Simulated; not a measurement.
# ZnI2Ni2Si2Tm, a composed functional: a self-consistent calculation at fixed positions

Program: an electronic-structure code (development build), plane waves with its own PAW datasets. The cell is a stack of two films. It was generated, and needn't be a real material.

## Input

Lengths are in Å, energies in eV and positions fractional. Keys for the starting density, mixing and convergence are left out.

```yaml
crystal:
  lattice:
    - [4.216019, 0.018128, -0.050089]
    - [-2.127605, -4.42147, 0.033439]
    - [-0.134068, -0.020785, 11.112613]
  atoms:
    - { symbol: Zn, position: [0.291092, 0.484121, 0.304352] }
    - { symbol: I, position: [0.943122, 0.807415, 0.145866] }
    - { symbol: I, position: [0.609513, 0.104912, 0.435227] }
    - { symbol: Ni, position: [0.185032, 0.965939, 0.722646], spin: 2.0 }
    - { symbol: Ni, position: [0.782914, 0.062857, 0.909482], spin: 2.0 }
    - { symbol: Si, position: [0.859125, 0.16615, 0.665959] }
    - { symbol: Si, position: [0.128799, 0.877074, 0.932064] }
    - { symbol: Tm, position: [0.470849, 0.462938, 0.799003], spin: 2.0 }
kpoints:
  mp_grid: { grid: [5, 4, 2], shift: [0.0, 0.0, 0.0] }
magnetization:
  spin_polarized: true
scf:
  occupations: { method: cold, width: 0.1798 }
hamiltonian:
  pseudopotentials: { kind: paw }
  xc: { exchange: slater, correlation: lyp }
basis:
  ecutwfc: 420
```

## Result

- Free energy: -43062.0495 eV per cell, -5382.7562 eV per atom (its zero depends on the PAW datasets)
- Energy extrapolated to zero smearing: -43062.0602 eV per cell
- Valence electrons: 113
- k-points at the start of the run: 22
- Spin: collinear
- Total spin moment of the cell: about 1.3 μB

Electrons near each atom are the smooth valence density's integral over a sphere (radii in Å: Zn 1.40, I 1.40, Ni 1.38, Si 1.40, Tm 1.40). The spheres may overlap, only waves up to 11 Å⁻¹ are summed, and the values aren't ionic charges. The spin moments are the program's own, from other spheres that don't overlap.

| Atom | Electrons | Spin moment, μB |
|---|---|---|
| Zn 1 | 10.89 | 0.00 |
| I 2 | 15.06 | 0.00 |
| I 3 | 15.02 | 0.00 |
| Ni 4 | 17.92 | 0.01 |
| Ni 5 | 17.73 | -0.01 |
| Si 6 | 3.40 | 0.00 |
| Si 7 | 3.70 | 0.00 |
| Tm 8 | 21.02 | 1.38 |

Long-wave Fourier components of the smooth valence density, as its integral over the cell times exp(-iG·r), in electrons:

| h k l | d, Å | Re | Im |
|---|---|---|---|
| 0 0 1 | 11.110 | 11.1 | 22.3 |
| 0 0 2 | 5.555 | -26.6 | 23.9 |
| 0 1 0 | 4.412 | 19.2 | -4.27 |
| 0 1 1 | 4.106 | 11.9 | 18.4 |
| 0 1 -1 | 4.096 | -8.65 | 1.14 |
| 1 -1 0 | 3.816 | 16.4 | -0.88 |
| 1 0 0 | 3.791 | -6.37 | 0.42 |
| 0 0 3 | 3.703 | -13.6 | -17.9 |
| 1 -1 -1 | 3.635 | 8.99 | -9.22 |
| 1 0 -1 | 3.610 | 6.74 | 20.7 |
| 1 -1 1 | 3.584 | 24.8 | 16.6 |
| 1 0 1 | 3.566 | 18.1 | 0.35 |
| 0 1 2 | 3.461 | 40.2 | -12.3 |
| 0 1 -2 | 3.449 | -4.06 | -2.42 |

This state isn't known to be the ground state. An open f shell has many self-consistent states, and a run often ends in a higher one.
